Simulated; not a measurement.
# MnSr7F16, r2SCAN: a self-consistent calculation at fixed positions

Program: an electronic-structure code (development build), plane waves with its own PAW datasets. The cell is a crystal's, with a point defect. It was generated, and needn't be a real material.

## Input

Lengths are in Å, energies in eV and positions fractional. Keys for the starting density, mixing and convergence are left out.

```yaml
crystal:
  lattice:
    - [0.0, 5.88310962, 5.88310962]
    - [5.88310962, 0.0, 5.88310962]
    - [5.88310962, 5.88310962, 0.0]
  atoms:
    - { symbol: Mn, position: [0.0, 0.0, 0.0], spin: 5.0 }
    - { symbol: Sr, position: [0.0, 0.0, 0.5] }
    - { symbol: Sr, position: [0.0, 0.5, 0.0] }
    - { symbol: Sr, position: [0.0, 0.5, 0.5] }
    - { symbol: Sr, position: [0.5, 0.0, 0.0] }
    - { symbol: Sr, position: [0.5, 0.0, 0.5] }
    - { symbol: Sr, position: [0.5, 0.5, 0.0] }
    - { symbol: Sr, position: [0.5, 0.5, 0.5] }
    - { symbol: F, position: [0.131695642, 0.131695642, 0.131695642] }
    - { symbol: F, position: [0.131695642, 0.131695642, 0.604913073] }
    - { symbol: F, position: [0.131695642, 0.604913073, 0.131695642] }
    - { symbol: F, position: [0.125, 0.625, 0.625] }
    - { symbol: F, position: [0.604913073, 0.131695642, 0.131695642] }
    - { symbol: F, position: [0.625, 0.125, 0.625] }
    - { symbol: F, position: [0.625, 0.625, 0.125] }
    - { symbol: F, position: [0.625, 0.625, 0.625] }
    - { symbol: F, position: [0.375, 0.375, 0.375] }
    - { symbol: F, position: [0.375, 0.375, 0.875] }
    - { symbol: F, position: [0.375, 0.875, 0.375] }
    - { symbol: F, position: [0.395086927, 0.868304358, 0.868304358] }
    - { symbol: F, position: [0.875, 0.375, 0.375] }
    - { symbol: F, position: [0.868304358, 0.395086927, 0.868304358] }
    - { symbol: F, position: [0.868304358, 0.868304358, 0.395086927] }
    - { symbol: F, position: [0.868304358, 0.868304358, 0.868304358] }
kpoints:
  mp_grid: { grid: [3, 3, 3], shift: [0.0, 0.0, 0.0] }
magnetization:
  spin_polarized: true
scf:
  occupations: { method: gaussian, width: 0.0127 }
hamiltonian:
  pseudopotentials: { kind: paw }
  xc: r2scan
basis:
  ecutwfc: 500
```

## Result

- Free energy: -41794.5660 eV per cell, -1741.4403 eV per atom (its zero depends on the PAW datasets)
- Energy extrapolated to zero smearing: -41794.5660 eV per cell
- Valence electrons: 197
- k-points at the start of the run: 4
- Spin: collinear
- Total spin moment of the cell: about 5.0 μB

Electrons near each atom are the smooth valence density's integral over a sphere (radii in Å: Mn 1.40, Sr 1.40, F 0.96). The spheres may overlap, only waves up to 11 Å⁻¹ are summed, and the values aren't ionic charges. The spin moments are the program's own, from other spheres that don't overlap.

| Atom | Electrons | Spin moment, μB |
|---|---|---|
| Mn 1 | 13.20 | 4.70 |
| Sr 2 | 8.03 | 0.00 |
| Sr 3 | 8.03 | 0.00 |
| Sr 4 | 8.03 | 0.00 |
| Sr 5 | 8.03 | 0.00 |
| Sr 6 | 8.03 | 0.00 |
| Sr 7 | 8.03 | 0.00 |
| Sr 8 | 8.01 | 0.00 |
| F 9 | 6.72 | 0.01 |
| F 10 | 6.72 | 0.01 |
| F 11 | 6.72 | 0.01 |
| F 12 | 6.74 | 0.00 |
| F 13 | 6.72 | 0.01 |
| F 14 | 6.74 | 0.00 |
| F 15 | 6.74 | 0.00 |
| F 16 | 6.74 | 0.00 |
| F 17 | 6.74 | 0.00 |
| F 18 | 6.74 | 0.00 |
| F 19 | 6.74 | 0.00 |
| F 20 | 6.72 | 0.01 |
| F 21 | 6.74 | 0.00 |
| F 22 | 6.72 | 0.01 |
| F 23 | 6.72 | 0.01 |
| F 24 | 6.72 | 0.01 |

Long-wave Fourier components of the smooth valence density, as its integral over the cell times exp(-iG·r), in electrons:

| h k l | d, Å | Re | Im |
|---|---|---|---|
| 0 0 1 | 6.793 | 2.77 | 0.00 |
| 0 1 0 | 6.793 | 2.77 | 0.00 |
| 1 0 0 | 6.793 | 2.77 | 0.00 |
| 1 1 1 | 6.793 | 2.77 | 0.00 |
| 0 1 1 | 5.883 | 0.72 | 0.00 |
| 1 0 1 | 5.883 | 0.72 | 0.00 |
| 1 1 0 | 5.883 | 0.72 | 0.00 |
| 0 1 -1 | 4.160 | 5.78 | 0.00 |
| 1 0 -1 | 4.160 | 5.78 | 0.00 |
| 1 1 2 | 4.160 | 5.78 | 0.00 |
| 1 -1 0 | 4.160 | 5.78 | 0.00 |
| 1 2 1 | 4.160 | 5.78 | 0.00 |
| 2 1 1 | 4.160 | 5.78 | 0.00 |
| 0 1 2 | 3.548 | 5.13 | 0.00 |

This state isn't known to be the ground state.
